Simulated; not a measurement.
# S4Th2, a composed functional: a self-consistent calculation at fixed positions

Program: an electronic-structure code (development build), plane waves with its own PAW datasets. The cell is a known structure type with other elements put in, at an estimated volume. It was generated, and needn't be a real material. It carries a charge of -1 e.

## Input

Lengths are in Å, energies in eV and positions fractional. Keys for the starting density, mixing and convergence are left out.

```yaml
crystal:
  lattice:
    - [4.058994, 0.0, 0.0]
    - [0.0, 4.058994, 0.0]
    - [0.0, 0.0, 8.28134]
  atoms:
    - { symbol: S, position: [0.0, 0.0, 0.0] }
    - { symbol: S, position: [0.5, 0.5, 0.0] }
    - { symbol: S, position: [0.5, 0.0, 0.63] }
    - { symbol: S, position: [0.0, 0.5, 0.37] }
    - { symbol: Th, position: [0.5, 0.0, 0.27] }
    - { symbol: Th, position: [0.0, 0.5, 0.73] }
kpoints:
  mp_grid: { grid: [5, 5, 2], shift: [0.0, 0.0, 0.5] }
magnetization:
  spin_polarized: false
scf:
  occupations: { method: fermi_dirac }
  lower_state_search: "off"
hamiltonian:
  pseudopotentials: { kind: paw }
  xc: { exchange: { b88: 0.26, rpw86: 0.74 }, correlation: vwn5 }
total_charge: -1
basis:
  ecutwfc: 420
```

## Result

- Free energy: -30571.0635 eV per cell, -5095.1773 eV per atom (its zero depends on the PAW datasets)
- Energy extrapolated to zero smearing: -30571.0176 eV per cell
- Valence electrons: 49
- k-points at the start of the run: 6
- Spin: not polarised

Electrons near each atom are the smooth valence density's integral over a sphere (radii in Å: S 1.32, Th 1.40). The spheres may overlap, only waves up to 11 Å⁻¹ are summed, and the values aren't ionic charges.

| Atom | Electrons |
|---|---|
| S 1 | 5.49 |
| S 2 | 5.49 |
| S 3 | 5.57 |
| S 4 | 5.57 |
| Th 5 | 8.62 |
| Th 6 | 8.62 |

Long-wave Fourier components of the smooth valence density, as the integral over the cell of the density times exp(-iG·r), in electrons:

| h k l | d, Å | Re | Im |
|---|---|---|---|
| 0 0 1 | 8.281 | 1.01 | 0.00 |
| 0 0 2 | 4.141 | -4.68 | 0.00 |
| 0 1 1 | 3.645 | 0.00 | -5.48 |
| 0 1 -1 | 3.645 | 0.00 | 5.48 |
| 1 0 1 | 3.645 | 0.00 | 5.48 |
| 1 0 -1 | 3.645 | 0.00 | -5.48 |
| 0 1 2 | 2.899 | 0.00 | -3.42 |
| 0 1 -2 | 2.899 | 0.00 | 3.42 |
| 1 0 2 | 2.899 | 0.00 | 3.42 |
| 1 0 -2 | 2.899 | 0.00 | -3.42 |
| 1 1 0 | 2.870 | -6.99 | 0.00 |
| 1 -1 0 | 2.870 | -6.99 | 0.00 |
| 0 0 3 | 2.760 | 10.8 | 0.00 |
| 1 1 1 | 2.712 | 8.40 | 0.00 |

This state isn't known to be the ground state.
